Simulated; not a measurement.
# TiRh3, PBE: a self-consistent calculation at fixed positions

Program: an electronic-structure code (development build), plane waves with its own PAW datasets. The cell is strained, with displaced atoms. It was generated, and needn't be a real material.

## Input

Lengths are in Å, energies in eV and positions fractional. Keys for the starting density, mixing and convergence are left out.

```yaml
crystal:
  lattice:
    - [3.651815, 0.026098, -0.043673]
    - [0.026098, 3.811803, -0.090948]
    - [-0.043673, -0.090948, 3.749721]
  atoms:
    - { symbol: Ti, position: [0.011452, 0.018789, 0.001235] }
    - { symbol: Rh, position: [0.001661, 0.504384, 0.479753] }
    - { symbol: Rh, position: [0.487368, 0.989716, 0.504494] }
    - { symbol: Rh, position: [0.514036, 0.500683, 0.000623] }
kpoints:
  mp_grid: { grid: [5, 5, 5], shift: [0.0, 0.0, 0.5] }
magnetization:
  spin_polarized: false
scf:
  occupations: { method: fermi_dirac }
  lower_state_search: "off"
hamiltonian:
  pseudopotentials: { kind: paw }
  xc: pbe
basis:
  ecutwfc: 420
```

## Result

- Free energy: -21710.2852 eV per cell, -5427.5713 eV per atom (its zero depends on the PAW datasets)
- Energy extrapolated to zero smearing: -21710.2265 eV per cell
- Valence electrons: 63
- k-points at the start of the run: 63
- Spin: not polarised

Electrons near each atom are the smooth valence density's integral over a sphere (radii in Å: Ti 1.40, Rh 1.40). The spheres may overlap, only waves up to 11 Å⁻¹ are summed, and the values aren't ionic charges.

| Atom | Electrons |
|---|---|
| Ti 1 | 11.43 |
| Rh 2 | 16.71 |
| Rh 3 | 16.69 |
| Rh 4 | 16.70 |

Long-wave Fourier components of the smooth valence density, as its integral over the cell times exp(-iG·r), in electrons:

| h k l | d, Å | Re | Im |
|---|---|---|---|
| 0 1 0 | 3.808 | -4.09 | 0.19 |
| 0 0 1 | 3.746 | -3.87 | -1.35 |
| 1 0 0 | 3.651 | -3.85 | -0.64 |
| 0 1 -1 | 2.737 | -3.22 | -3.19 |
| 1 1 0 | 2.653 | -3.05 | -3.15 |
| 1 0 -1 | 2.645 | -2.93 | 2.72 |
| 1 -1 0 | 2.618 | -2.99 | -0.80 |
| 0 1 1 | 2.609 | -3.04 | -0.15 |
| 1 0 1 | 2.585 | -2.84 | -0.27 |
| 1 1 -1 | 2.218 | 28.2 | -1.61 |
| 1 -1 1 | 2.163 | 27.5 | 0.52 |
| 1 -1 -1 | 2.130 | 26.9 | -0.79 |
| 1 1 1 | 2.115 | 26.5 | -0.22 |
| 0 2 0 | 1.904 | 22.7 | -0.64 |

This state isn't known to be the ground state.
